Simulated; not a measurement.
# Tb2Cl2O4Si4, PBE: a self-consistent calculation at fixed positions

Program: an electronic-structure code (development build), plane waves with its own PAW datasets. The cell is disordered. It was generated, and needn't be a real material.

## Input

Lengths are in Å, energies in eV and positions fractional. Keys for the starting density, mixing and convergence are left out.

```yaml
crystal:
  lattice:
    - [4.667496, -0.094719, 0.20751]
    - [0.349649, 6.584091, 0.566194]
    - [0.503954, -1.868879, 6.29723]
  atoms:
    - { symbol: Tb, position: [0.867038, 0.081652, 0.174501] }
    - { symbol: Tb, position: [0.149675, 0.546925, 0.053565] }
    - { symbol: Cl, position: [0.013402, 0.207895, 0.721844] }
    - { symbol: Cl, position: [0.966145, 0.55478, 0.560507] }
    - { symbol: O, position: [0.400311, 0.524385, 0.654384] }
    - { symbol: O, position: [0.593806, 0.231064, 0.644693] }
    - { symbol: Si, position: [0.669153, 0.734819, 0.869484] }
    - { symbol: Si, position: [0.598982, 0.54823, 0.339384] }
    - { symbol: O, position: [0.644563, 0.869582, 0.465392] }
    - { symbol: O, position: [0.408754, 0.024265, 0.963914] }
    - { symbol: Si, position: [0.309209, 0.268952, 0.420455] }
    - { symbol: Si, position: [0.148382, 0.860383, 0.745553] }
kpoints:
  mp_grid: { grid: [4, 3, 3], shift: [0.5, 0.5, 0.0] }
magnetization:
  spin_polarized: false
scf:
  occupations: { method: fermi_dirac }
  lower_state_search: "off"
hamiltonian:
  pseudopotentials: { kind: paw }
  xc: pbe
basis:
  ecutwfc: 420
```

## Result

- Free energy: -26841.0471 eV per cell, -2236.7539 eV per atom (its zero depends on the PAW datasets)
- Energy extrapolated to zero smearing: -26840.1750 eV per cell
- Valence electrons: 92
- k-points at the start of the run: 18
- Spin: not polarised

Electrons near each atom are the smooth valence density's integral over a sphere (radii in Å: Tb 1.40, Cl 1.28, O 0.95, Si 1.40). The spheres may overlap, only waves up to 11 Å⁻¹ are summed, and the values aren't ionic charges.

| Atom | Electrons |
|---|---|
| Tb 1 | 16.82 |
| Tb 2 | 16.87 |
| Cl 3 | 6.30 |
| Cl 4 | 6.46 |
| O 5 | 5.55 |
| O 6 | 5.40 |
| Si 7 | 3.21 |
| Si 8 | 3.29 |
| O 9 | 5.40 |
| O 10 | 5.49 |
| Si 11 | 3.38 |
| Si 12 | 3.20 |

Long-wave Fourier components of the smooth valence density, as its integral over the cell times exp(-iG·r), in electrons:

| h k l | d, Å | Re | Im |
|---|---|---|---|
| 0 1 0 | 6.476 | -2.48 | -5.41 |
| 0 0 1 | 6.401 | 7.71 | -1.83 |
| 0 1 -1 | 5.098 | 2.63 | 9.03 |
| 1 0 0 | 4.628 | 9.92 | 0.36 |
| 0 1 1 | 4.151 | 1.85 | -6.28 |
| 1 0 1 | 4.015 | 19.2 | -21.0 |
| 1 1 0 | 3.882 | 1.55 | 16.9 |
| 1 -1 0 | 3.658 | -8.31 | 22.1 |
| 1 0 -1 | 3.531 | 3.84 | -1.32 |
| 1 -1 1 | 3.530 | 2.52 | 7.00 |
| 1 1 -1 | 3.332 | -4.71 | 10.9 |
| 1 1 1 | 3.306 | 7.83 | 2.28 |
| 0 2 0 | 3.238 | 18.7 | -20.4 |
| 0 0 2 | 3.200 | 5.91 | -22.8 |

This state isn't known to be the ground state.
